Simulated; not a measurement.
# CaBi2Mg2, r2SCAN: a self-consistent calculation at fixed positions

Program: an electronic-structure code (development build), plane waves with its own PAW datasets. The cell is a known structure type with other elements put in, then strained and with its atoms displaced. It was generated, and needn't be a real material.

## Input

Lengths are in Å, energies in eV and positions fractional. Keys for the starting density, mixing and convergence are left out.

```yaml
crystal:
  lattice:
    - [4.698084, 0.048152, -0.016726]
    - [-2.307341, 4.064445, -0.059115]
    - [-0.027469, -0.127964, 7.135147]
  atoms:
    - { symbol: Ca, position: [0.009095, 0.005588, 0.99982] }
    - { symbol: Bi, position: [0.648313, 0.363683, 0.261101] }
    - { symbol: Bi, position: [0.337411, 0.695469, 0.74285] }
    - { symbol: Mg, position: [0.652511, 0.318646, 0.619689] }
    - { symbol: Mg, position: [0.355832, 0.66943, 0.387955] }
kpoints:
  mp_grid: { grid: [5, 5, 3], shift: [0.0, 0.5, 0.0] }
magnetization:
  spin_polarized: false
scf:
  occupations: { method: fermi_dirac }
  lower_state_search: "off"
hamiltonian:
  pseudopotentials: { kind: paw }
  xc: r2scan
basis:
  ecutwfc: 500
```

## Result

- Free energy: -30498.9848 eV per cell, -6099.7970 eV per atom (its zero depends on the PAW datasets)
- Energy extrapolated to zero smearing: -30498.9846 eV per cell
- Valence electrons: 60
- k-points at the start of the run: 38
- Spin: not polarised

Electrons near each atom are the smooth valence density's integral over a sphere (radii in Å: Ca 1.40, Bi 1.40, Mg 1.40). The spheres may overlap, only waves up to 11 Å⁻¹ are summed, and the values aren't ionic charges.

| Atom | Electrons |
|---|---|
| Ca 1 | 8.37 |
| Bi 2 | 13.21 |
| Bi 3 | 13.21 |
| Mg 4 | 9.07 |
| Mg 5 | 9.13 |

Long-wave Fourier components of the smooth valence density, as the integral over the cell of the density times exp(-iG·r), in electrons:

| h k l | d, Å | Re | Im |
|---|---|---|---|
| 0 0 1 | 7.132 | -6.52 | 0.34 |
| 1 0 0 | 4.109 | -14.4 | -0.68 |
| 0 1 0 | 4.086 | -10.7 | 1.47 |
| 1 -1 0 | 4.037 | -9.02 | -1.80 |
| 0 1 -1 | 3.599 | 19.3 | -3.41 |
| 1 0 -1 | 3.596 | 6.13 | -1.27 |
| 0 0 2 | 3.566 | -10.6 | 0.40 |
| 1 -1 1 | 3.530 | 4.24 | -4.93 |
| 1 0 1 | 3.525 | 21.0 | 0.23 |
| 1 -1 -1 | 3.497 | 19.0 | 4.17 |
| 0 1 1 | 3.494 | 5.06 | 3.03 |
| 0 1 -2 | 2.734 | 22.0 | -0.12 |
| 1 0 -2 | 2.725 | 2.57 | 0.08 |
| 1 -1 2 | 2.687 | -0.28 | 2.83 |

This state isn't known to be the ground state.
